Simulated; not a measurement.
# OsO2K2Cl4, a composed functional: a self-consistent calculation at fixed positions

Program: an electronic-structure code (development build), plane waves with its own PAW datasets. The cell is strained, with displaced atoms. It was generated, and needn't be a real material.

## Input

Lengths are in Å, energies in eV and positions fractional. Keys for the starting density, mixing and convergence are left out.

```yaml
crystal:
  lattice:
    - [-3.560288, 3.507121, 4.460125]
    - [3.452087, -3.444079, 4.323326]
    - [3.396472, 3.280263, -4.409763]
  atoms:
    - { symbol: Os, position: [0.006897, 0.993951, 0.001359] }
    - { symbol: O, position: [0.19214, 0.225605, 0.998846] }
    - { symbol: O, position: [0.777641, 0.796092, 0.970608] }
    - { symbol: K, position: [0.776069, 0.288555, 0.530638] }
    - { symbol: K, position: [0.248865, 0.751555, 0.476968] }
    - { symbol: Cl, position: [0.247182, 0.242417, 0.470055] }
    - { symbol: Cl, position: [0.238113, 0.782238, 0.016119] }
    - { symbol: Cl, position: [0.788039, 0.766131, 0.554747] }
    - { symbol: Cl, position: [0.769049, 0.242671, 0.992739] }
kpoints:
  mp_grid: { grid: [2, 2, 2], shift: [0, 0, 0] }
magnetization:
  spin_polarized: false
scf:
  occupations: { method: fermi_dirac }
hamiltonian:
  pseudopotentials: { kind: paw }
  xc: { exchange: pbe, correlation: pbe, exx: { coeff: 0.059 } }
basis:
  ecutwfc: 420
```

## Result

The hybrid ran on the mesh above. Its free energy and density were then corrected to a 4×4×4 mesh, by adding the change that a PBE run showed between the two meshes.

- Free energy: -19918.7992 eV per cell, -2213.1999 eV per atom (its zero depends on the PAW datasets)
- Valence electrons: 74
- k-points at the start of the run: 8
- Spin: not polarised

Electrons near each atom are the smooth valence density's integral over a sphere (radii in Å: Os 1.40, O 0.95, K 1.40, Cl 1.28). The spheres may overlap, only waves up to 11 Å⁻¹ are summed, and the values aren't ionic charges.

| Atom | Electrons |
|---|---|
| Os 1 | 16.09 |
| O 2 | 5.57 |
| O 3 | 5.66 |
| K 4 | 7.82 |
| K 5 | 7.82 |
| Cl 6 | 6.41 |
| Cl 7 | 6.41 |
| Cl 8 | 6.53 |
| Cl 9 | 6.29 |

Long-wave Fourier components of the smooth valence density, as its integral over the cell times exp(-iG·r), in electrons:

| h k l | d, Å | Re | Im |
|---|---|---|---|
| 1 0 -1 | 5.462 | 21.5 | -0.53 |
| 1 0 0 | 5.403 | 19.6 | -0.55 |
| 0 1 0 | 5.334 | 15.8 | 0.29 |
| 0 1 -1 | 5.332 | 18.1 | 0.11 |
| 1 -1 0 | 4.935 | 9.54 | -1.42 |
| 0 0 1 | 4.705 | 9.80 | 1.76 |
| 1 1 -1 | 4.390 | 10.6 | 1.64 |
| 1 -1 -1 | 3.421 | 14.3 | 0.10 |
| 1 -1 1 | 3.390 | 14.2 | 2.86 |
| 2 0 -1 | 3.326 | 13.2 | -4.00 |
| 0 2 -1 | 3.236 | 12.2 | 1.42 |
| 1 1 -2 | 3.222 | 13.0 | -0.83 |
| 1 1 0 | 3.198 | 11.6 | -2.12 |
| 2 -1 -1 | 2.962 | 8.80 | -0.75 |

This state isn't known to be the ground state.
